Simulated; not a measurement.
# Si2O6Na4, r2SCAN: a self-consistent calculation at fixed positions

Program: an electronic-structure code (development build), plane waves with its own PAW datasets. The cell is strained, with displaced atoms. It was generated, and needn't be a real material.

## Input

Lengths are in Å, energies in eV and positions fractional. Keys for the starting density, mixing and convergence are left out.

```yaml
crystal:
  lattice:
    - [-0.147552, 6.238111, 0.025004]
    - [5.419911, -3.246876, -0.04846]
    - [0.033165, -0.019979, -4.806732]
  atoms:
    - { symbol: Si, position: [0.177765, 0.006852, 0.419819] }
    - { symbol: Si, position: [0.816162, 0.987064, 0.95432] }
    - { symbol: O, position: [0.400212, 0.247543, 0.496999] }
    - { symbol: O, position: [0.567612, 0.732874, 0.005482] }
    - { symbol: O, position: [0.15319, 0.749084, 0.482955] }
    - { symbol: O, position: [0.816319, 0.236382, 0.997566] }
    - { symbol: Na, position: [0.508066, 0.323816, 0.99306] }
    - { symbol: Na, position: [0.487546, 0.662542, 0.496133] }
    - { symbol: Na, position: [0.165977, 0.665146, 0.005657] }
    - { symbol: Na, position: [0.826403, 0.330858, 0.496395] }
    - { symbol: O, position: [0.06436, 0.993501, 0.117212] }
    - { symbol: O, position: [0.915103, 0.996895, 0.629464] }
kpoints:
  mp_grid: { grid: [4, 4, 4], shift: [0.0, 0.5, 0.5] }
magnetization:
  spin_polarized: false
scf:
  occupations: { method: fermi_dirac }
  lower_state_search: "off"
hamiltonian:
  pseudopotentials: { kind: paw }
  xc: r2scan
basis:
  ecutwfc: 500
```

## Result

- Free energy: -10657.6953 eV per cell, -888.1413 eV per atom (its zero depends on the PAW datasets)
- Energy extrapolated to zero smearing: -10657.6953 eV per cell
- Valence electrons: 80
- k-points at the start of the run: 32
- Spin: not polarised

Electrons near each atom are the smooth valence density's integral over a sphere (radii in Å: Si 1.40, O 0.95, Na 1.40). The spheres may overlap, only waves up to 11 Å⁻¹ are summed, and the values aren't ionic charges.

| Atom | Electrons |
|---|---|
| Si 1 | 7.75 |
| Si 2 | 7.36 |
| O 3 | 5.97 |
| O 4 | 5.90 |
| O 5 | 5.87 |
| O 6 | 5.86 |
| Na 7 | 8.37 |
| Na 8 | 8.35 |
| Na 9 | 8.36 |
| Na 10 | 8.34 |
| O 11 | 6.00 |
| O 12 | 5.88 |

Long-wave Fourier components of the smooth valence density, as the integral over the cell of the density times exp(-iG·r), in electrons:

| h k l | d, Å | Re | Im |
|---|---|---|---|
| 1 -1 0 | 5.498 | -0.25 | -0.22 |
| 0 1 0 | 5.341 | 0.50 | 0.01 |
| 1 0 0 | 5.276 | -0.35 | 0.23 |
| 0 0 1 | 4.806 | 0.44 | -1.20 |
| 1 -1 -1 | 3.643 | 3.47 | -0.45 |
| 0 1 1 | 3.597 | 1.78 | 0.41 |
| 1 -1 1 | 3.594 | -4.67 | 0.95 |
| 1 0 1 | 3.553 | -5.35 | 0.93 |
| 1 0 -1 | 3.553 | 4.11 | 1.80 |
| 0 1 -1 | 3.549 | -0.66 | -0.08 |
| 1 -2 0 | 3.157 | 26.8 | -0.76 |
| 2 -1 0 | 3.116 | -23.8 | -2.04 |
| 1 1 0 | 3.030 | 27.1 | 1.94 |
| 2 -2 0 | 2.749 | 9.27 | 1.18 |

This state isn't known to be the ground state.
